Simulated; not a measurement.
# Cd4Te6Br2, r2SCAN: a self-consistent calculation at fixed positions

Program: an electronic-structure code (development build), plane waves with its own PAW datasets. The cell is a known structure type with other elements put in, at an estimated volume. It was generated, and needn't be a real material.

## Input

Lengths are in Å, energies in eV and positions fractional. Keys for the starting density, mixing and convergence are left out.

```yaml
crystal:
  lattice:
    - [4.464619, 5.033271, 0.0]
    - [4.464619, -5.033271, 0.0]
    - [1.586041, 0.0, -8.314309]
  atoms:
    - { symbol: Cd, position: [0.149, 0.851, 0.0] }
    - { symbol: Cd, position: [0.851, 0.149, 0.5] }
    - { symbol: Cd, position: [0.638, 0.35, 0.92] }
    - { symbol: Cd, position: [0.35, 0.638, 0.42] }
    - { symbol: Te, position: [0.162, 0.07, 0.682] }
    - { symbol: Te, position: [0.07, 0.162, 0.182] }
    - { symbol: Te, position: [0.038, 0.446, 0.962] }
    - { symbol: Te, position: [0.446, 0.038, 0.462] }
    - { symbol: Te, position: [0.411, 0.321, 0.24] }
    - { symbol: Te, position: [0.321, 0.411, 0.74] }
    - { symbol: Br, position: [0.598, 0.908, 0.004] }
    - { symbol: Br, position: [0.908, 0.598, 0.504] }
kpoints:
  mp_grid: { grid: [3, 3, 2], shift: [0.5, 0.5, 0.0] }
magnetization:
  spin_polarized: false
scf:
  occupations: { method: fermi_dirac }
  lower_state_search: "off"
hamiltonian:
  pseudopotentials: { kind: paw }
  xc: r2scan
basis:
  ecutwfc: 500
```

## Result

- Free energy: -80622.7119 eV per cell, -6718.5593 eV per atom (its zero depends on the PAW datasets)
- Energy extrapolated to zero smearing: -80622.5934 eV per cell
- Valence electrons: 190
- k-points at the start of the run: 8
- Spin: not polarised

Electrons near each atom are the smooth valence density's integral over a sphere (radii in Å: Cd 1.40, Te 1.40, Br 1.40). The spheres may overlap, only waves up to 11 Å⁻¹ are summed, and the values aren't ionic charges.

| Atom | Electrons |
|---|---|
| Cd 1 | 18.70 |
| Cd 2 | 18.70 |
| Cd 3 | 18.70 |
| Cd 4 | 18.70 |
| Te 5 | 14.34 |
| Te 6 | 14.34 |
| Te 7 | 14.36 |
| Te 8 | 14.36 |
| Te 9 | 14.34 |
| Te 10 | 14.34 |
| Br 11 | 6.03 |
| Br 12 | 6.03 |

Long-wave Fourier components of the smooth valence density, as its integral over the cell times exp(-iG·r), in electrons:

| h k l | d, Å | Re | Im |
|---|---|---|---|
| 0 1 0 | 6.613 | 1.74 | -40.0 |
| 1 0 0 | 6.613 | 1.74 | -40.0 |
| 0 1 1 | 5.573 | -13.1 | -6.68 |
| 1 0 1 | 5.573 | 13.1 | 6.68 |
| 1 -1 0 | 5.033 | -0.22 | 0.00 |
| 0 1 -1 | 4.852 | -19.3 | 6.40 |
| 1 0 -1 | 4.852 | 19.3 | -6.40 |
| 1 1 0 | 4.386 | 31.6 | 0.40 |
| 1 -1 1 | 4.306 | 11.3 | -32.5 |
| 1 -1 -1 | 4.306 | -11.3 | -32.5 |
| 0 0 2 | 4.157 | 40.1 | 16.6 |
| 0 1 2 | 3.768 | 3.07 | -2.34 |
| 1 0 2 | 3.768 | 3.07 | -2.34 |
| 1 1 2 | 3.346 | 6.39 | 6.53 |

This state isn't known to be the ground state.
